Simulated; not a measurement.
# O4F4Sb4, a composed functional: a self-consistent calculation at fixed positions

Program: an electronic-structure code (development build), plane waves with its own PAW datasets. The cell is strained, with displaced atoms. It was generated, and needn't be a real material.

## Input

Lengths are in Å, energies in eV and positions fractional. Keys for the starting density, mixing and convergence are left out.

```yaml
crystal:
  lattice:
    - [8.728602, 0.058007, 0.049168]
    - [0.026797, 4.118766, 0.055293]
    - [0.030383, 0.073962, 5.530631]
  atoms:
    - { symbol: O, position: [0.038305, 0.753486, 0.095931] }
    - { symbol: O, position: [0.462287, 0.312655, 0.58965] }
    - { symbol: O, position: [0.566136, 0.772929, 0.404801] }
    - { symbol: O, position: [0.95109, 0.235951, 0.880631] }
    - { symbol: F, position: [0.278751, 0.159963, 0.072402] }
    - { symbol: F, position: [0.242159, 0.768418, 0.556654] }
    - { symbol: F, position: [0.756527, 0.244518, 0.442045] }
    - { symbol: F, position: [0.715786, 0.754119, 0.93089] }
    - { symbol: Sb, position: [0.074907, 0.261875, 0.213928] }
    - { symbol: Sb, position: [0.435688, 0.73238, 0.724835] }
    - { symbol: Sb, position: [0.5793, 0.208313, 0.241085] }
    - { symbol: Sb, position: [0.939331, 0.700822, 0.769158] }
kpoints:
  mp_grid: { grid: [2, 5, 3], shift: [0.5, 0.0, 0.0] }
magnetization:
  spin_polarized: false
scf:
  occupations: { method: fermi_dirac, width: 0.1109 }
  lower_state_search: "off"
hamiltonian:
  pseudopotentials: { kind: paw }
  xc: { exchange: r2scan, correlation: pbe }
basis:
  ecutwfc: 500
```

## Result

- Free energy: -31507.6763 eV per cell, -2625.6397 eV per atom (its zero depends on the PAW datasets)
- Energy extrapolated to zero smearing: -31507.6763 eV per cell
- Valence electrons: 112
- k-points at the start of the run: 15
- Spin: not polarised

Electrons near each atom are the smooth valence density's integral over a sphere (radii in Å: O 0.95, F 0.96, Sb 1.40). The spheres may overlap, only waves up to 11 Å⁻¹ are summed, and the values aren't ionic charges.

| Atom | Electrons |
|---|---|
| O 1 | 5.77 |
| O 2 | 5.77 |
| O 3 | 5.76 |
| O 4 | 5.76 |
| F 5 | 6.75 |
| F 6 | 6.78 |
| F 7 | 6.78 |
| F 8 | 6.71 |
| Sb 9 | 13.02 |
| Sb 10 | 13.32 |
| Sb 11 | 13.14 |
| Sb 12 | 13.09 |

Long-wave Fourier components of the smooth valence density, as its integral over the cell times exp(-iG·r), in electrons:

| h k l | d, Å | Re | Im |
|---|---|---|---|
| 1 0 0 | 8.728 | -1.68 | 1.41 |
| 0 0 1 | 5.529 | 1.76 | 0.46 |
| 1 0 1 | 4.694 | 18.1 | 0.47 |
| 1 0 -1 | 4.648 | 18.4 | -0.86 |
| 2 0 0 | 4.364 | 21.5 | -3.95 |
| 0 1 0 | 4.117 | 1.31 | 1.14 |
| 1 1 0 | 3.743 | -2.40 | -2.76 |
| 1 -1 0 | 3.705 | -4.75 | -0.87 |
| 2 0 1 | 3.444 | -30.6 | 2.23 |
| 2 0 -1 | 3.408 | 35.7 | -5.11 |
| 0 1 1 | 3.345 | -30.7 | -9.63 |
| 0 1 -1 | 3.261 | 36.7 | 5.87 |
| 1 1 1 | 3.142 | -16.1 | 1.58 |
| 1 -1 -1 | 3.106 | 15.7 | -5.63 |

This state isn't known to be the ground state.
